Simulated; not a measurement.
# GeAg2S4Ba, a composed functional: a self-consistent calculation at fixed positions

Program: an electronic-structure code (development build), plane waves with its own PAW datasets. The cell is a known structure type with other elements put in, at an estimated volume, with no exact symmetry. It was generated, and needn't be a real material.

## Input

Lengths are in Å, energies in eV and positions fractional. Keys for the starting density, mixing and convergence are left out.

```yaml
crystal:
  lattice:
    - [-3.55623807, 3.32873056, 3.89587375]
    - [3.45367017, -3.4345778, 3.89866707]
    - [3.49801812, 3.37635784, -3.98602266]
  atoms:
    - { symbol: Ge, position: [0.474807, 0.51686, 0.000865] }
    - { symbol: Ag, position: [0.73491, 0.256753, 0.536849] }
    - { symbol: Ag, position: [0.257685, 0.719689, 0.490372] }
    - { symbol: S, position: [0.520086, 0.519779, 0.343071] }
    - { symbol: S, position: [0.508789, 0.883245, 0.036856] }
    - { symbol: S, position: [0.170701, 0.175244, 0.661631] }
    - { symbol: S, position: [0.852746, 0.456996, 0.003818] }
    - { symbol: Ba, position: [0.022264, 0.013876, 0.029751] }
kpoints:
  mp_grid: { grid: [4, 4, 4], shift: [0.0, 0.0, 0.5] }
magnetization:
  spin_polarized: false
scf:
  occupations: { method: fermi_dirac }
  lower_state_search: "off"
hamiltonian:
  pseudopotentials: { kind: paw }
  xc:
    exchange: { pbe: { weight: 1.0, kappa: 1.292, mu: 0.217 } }
    correlation: pbesol
basis:
  ecutwfc: 420
```

## Result

- Free energy: -29108.2903 eV per cell, -3638.5363 eV per atom (its zero depends on the PAW datasets)
- Energy extrapolated to zero smearing: -29108.2902 eV per cell
- Valence electrons: 86
- k-points at the start of the run: 32
- Spin: not polarised

Electrons near each atom are the smooth valence density's integral over a sphere (radii in Å: Ge 1.40, Ag 1.40, S 1.32, Ba 1.40). The spheres may overlap, only waves up to 11 Å⁻¹ are summed, and the values aren't ionic charges.

| Atom | Electrons |
|---|---|
| Ge 1 | 13.83 |
| Ag 2 | 18.09 |
| Ag 3 | 18.01 |
| S 4 | 5.63 |
| S 5 | 5.47 |
| S 6 | 5.61 |
| S 7 | 5.43 |
| Ba 8 | 7.36 |

Long-wave Fourier components of the smooth valence density, as the integral over the cell of the density times exp(-iG·r), in electrons:

| h k l | d, Å | Re | Im |
|---|---|---|---|
| 1 0 -1 | 5.254 | -2.59 | -1.80 |
| 0 1 -1 | 5.151 | -10.7 | 0.37 |
| 0 1 0 | 5.120 | -12.6 | -1.32 |
| 1 0 0 | 5.013 | -11.8 | -2.36 |
| 1 -1 0 | 4.867 | -11.6 | 4.89 |
| 0 0 1 | 4.782 | -9.72 | 0.44 |
| 1 1 -1 | 3.895 | -19.2 | -4.35 |
| 1 -1 -1 | 3.475 | 31.6 | 3.79 |
| 1 -1 1 | 3.351 | 33.1 | -1.29 |
| 1 1 -2 | 3.077 | 36.3 | -0.02 |
| 0 2 -1 | 3.044 | 37.7 | 13.3 |
| 2 0 -1 | 3.039 | 36.7 | 14.0 |
| 1 1 0 | 2.966 | 35.7 | -4.68 |
| 2 -1 -1 | 2.897 | -14.4 | -10.7 |

This state isn't known to be the ground state.
